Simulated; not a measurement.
# CeGa2Cu, PBE: a self-consistent calculation at fixed positions

Program: an electronic-structure code (development build), plane waves with its own PAW datasets. The cell is a known structure type with other elements put in, then strained and with its atoms displaced. It was generated, and needn't be a real material.

## Input

Lengths are in Å, energies in eV and positions fractional. Keys for the starting density, mixing and convergence are left out.

```yaml
crystal:
  lattice:
    - [0.082664, 3.344018, 3.451834]
    - [3.113305, 0.095616, 3.438881]
    - [3.088726, 3.306487, 0.120195]
  atoms:
    - { symbol: Ce, position: [0.0198, 0.967811, 0.047312] }
    - { symbol: Ga, position: [0.295048, 0.273705, 0.217026] }
    - { symbol: Ga, position: [0.713986, 0.724755, 0.768762] }
    - { symbol: Cu, position: [0.507579, 0.504275, 0.458771] }
kpoints:
  mp_grid: { grid: [5, 5, 5], shift: [0.5, 0.5, 0.0] }
magnetization:
  spin_polarized: false
scf:
  occupations: { method: fermi_dirac }
  lower_state_search: "off"
hamiltonian:
  pseudopotentials: { kind: paw }
  xc: pbe
basis:
  ecutwfc: 420
```

## Result

- Free energy: -20766.7290 eV per cell, -5191.6822 eV per atom (its zero depends on the PAW datasets)
- Energy extrapolated to zero smearing: -20766.6603 eV per cell
- Valence electrons: 57
- k-points at the start of the run: 63
- Spin: not polarised

Electrons near each atom are the smooth valence density's integral over a sphere (radii in Å: Ce 1.40, Ga 1.40, Cu 1.40). The spheres may overlap, only waves up to 11 Å⁻¹ are summed, and the values aren't ionic charges.

| Atom | Electrons |
|---|---|
| Ce 1 | 9.71 |
| Ga 2 | 12.28 |
| Ga 3 | 12.33 |
| Cu 4 | 18.52 |

Long-wave Fourier components of the smooth valence density, as its integral over the cell times exp(-iG·r), in electrons:

| h k l | d, Å | Re | Im |
|---|---|---|---|
| 1 1 1 | 3.844 | -4.37 | -4.29 |
| 1 0 0 | 3.712 | -14.7 | 0.11 |
| 0 1 0 | 3.702 | -12.8 | 1.71 |
| 0 0 1 | 3.666 | -6.13 | -5.74 |
| 1 1 0 | 3.382 | 3.04 | -0.28 |
| 1 0 1 | 3.275 | 0.62 | 0.67 |
| 0 1 1 | 3.058 | 0.61 | 2.04 |
| 2 1 1 | 2.401 | 29.3 | 0.75 |
| 0 1 -1 | 2.308 | 28.8 | -2.99 |
| 1 2 1 | 2.306 | 29.1 | 2.31 |
| 1 1 2 | 2.255 | 28.3 | 5.18 |
| 1 0 -1 | 2.232 | 27.6 | -4.37 |
| 1 -1 0 | 2.216 | 29.1 | -1.42 |
| 2 2 1 | 2.059 | -18.4 | -1.47 |

This state isn't known to be the ground state.
